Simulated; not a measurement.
# Cs2F2Ag2Sb2, a composed functional: a self-consistent calculation at fixed positions

Program: an electronic-structure code (development build), plane waves with its own PAW datasets. The cell is a known structure type with other elements put in, then strained and with its atoms displaced. It was generated, and needn't be a real material.

## Input

Lengths are in Å, energies in eV and positions fractional. Keys for the starting density, mixing and convergence are left out.

```yaml
crystal:
  lattice:
    - [4.586491, 0.042306, -0.00184]
    - [0.042306, 4.646303, -0.000221]
    - [-0.004054, -0.000488, 10.301439]
  atoms:
    - { symbol: Cs, position: [0.769661, 0.713769, 0.360322] }
    - { symbol: Cs, position: [0.247976, 0.236802, 0.64746] }
    - { symbol: F, position: [0.220635, 0.758934, 0.494353] }
    - { symbol: F, position: [0.744615, 0.305573, 0.511159] }
    - { symbol: Ag, position: [0.226648, 0.771449, 0.994629] }
    - { symbol: Ag, position: [0.71992, 0.304218, 0.993667] }
    - { symbol: Sb, position: [0.262382, 0.250393, 0.178308] }
    - { symbol: Sb, position: [0.722003, 0.764009, 0.829732] }
kpoints:
  mp_grid: { grid: [4, 4, 2], shift: [0.5, 0.0, 0.5] }
magnetization:
  spin_polarized: false
scf:
  occupations: { method: fermi_dirac }
  lower_state_search: "off"
hamiltonian:
  pseudopotentials: { kind: paw }
  xc: { exchange: r2scan, correlation: pbesol }
basis:
  ecutwfc: 500
```

## Result

- Free energy: -41257.7524 eV per cell, -5157.2190 eV per atom (its zero depends on the PAW datasets)
- Energy extrapolated to zero smearing: -41257.6714 eV per cell
- Valence electrons: 100
- k-points at the start of the run: 16
- Spin: not polarised

Electrons near each atom are the smooth valence density's integral over a sphere (radii in Å: Cs 1.40, F 0.96, Ag 1.40, Sb 1.40). The spheres may overlap, only waves up to 11 Å⁻¹ are summed, and the values aren't ionic charges.

| Atom | Electrons |
|---|---|
| Cs 1 | 6.75 |
| Cs 2 | 6.73 |
| F 3 | 6.73 |
| F 4 | 6.74 |
| Ag 5 | 17.97 |
| Ag 6 | 17.99 |
| Sb 7 | 12.90 |
| Sb 8 | 12.98 |

Long-wave Fourier components of the smooth valence density, as its integral over the cell times exp(-iG·r), in electrons:

| h k l | d, Å | Re | Im |
|---|---|---|---|
| 0 0 1 | 10.301 | 25.5 | 1.50 |
| 0 0 2 | 5.151 | 29.0 | 2.80 |
| 0 1 0 | 4.646 | -4.80 | 1.02 |
| 1 0 0 | 4.586 | -1.88 | -0.16 |
| 0 1 -1 | 4.235 | 10.8 | -1.08 |
| 0 1 1 | 4.235 | -11.4 | 2.50 |
| 1 0 -1 | 4.191 | 9.00 | 1.50 |
| 1 0 1 | 4.188 | -15.6 | -1.37 |
| 0 1 -2 | 3.450 | 19.6 | 2.60 |
| 0 1 2 | 3.450 | -29.3 | 1.93 |
| 0 0 3 | 3.434 | 3.10 | 4.63 |
| 1 0 -2 | 3.426 | 23.6 | 1.54 |
| 1 0 2 | 3.424 | -20.4 | 0.75 |
| 1 1 0 | 3.294 | 12.1 | -3.72 |

This state isn't known to be the ground state.
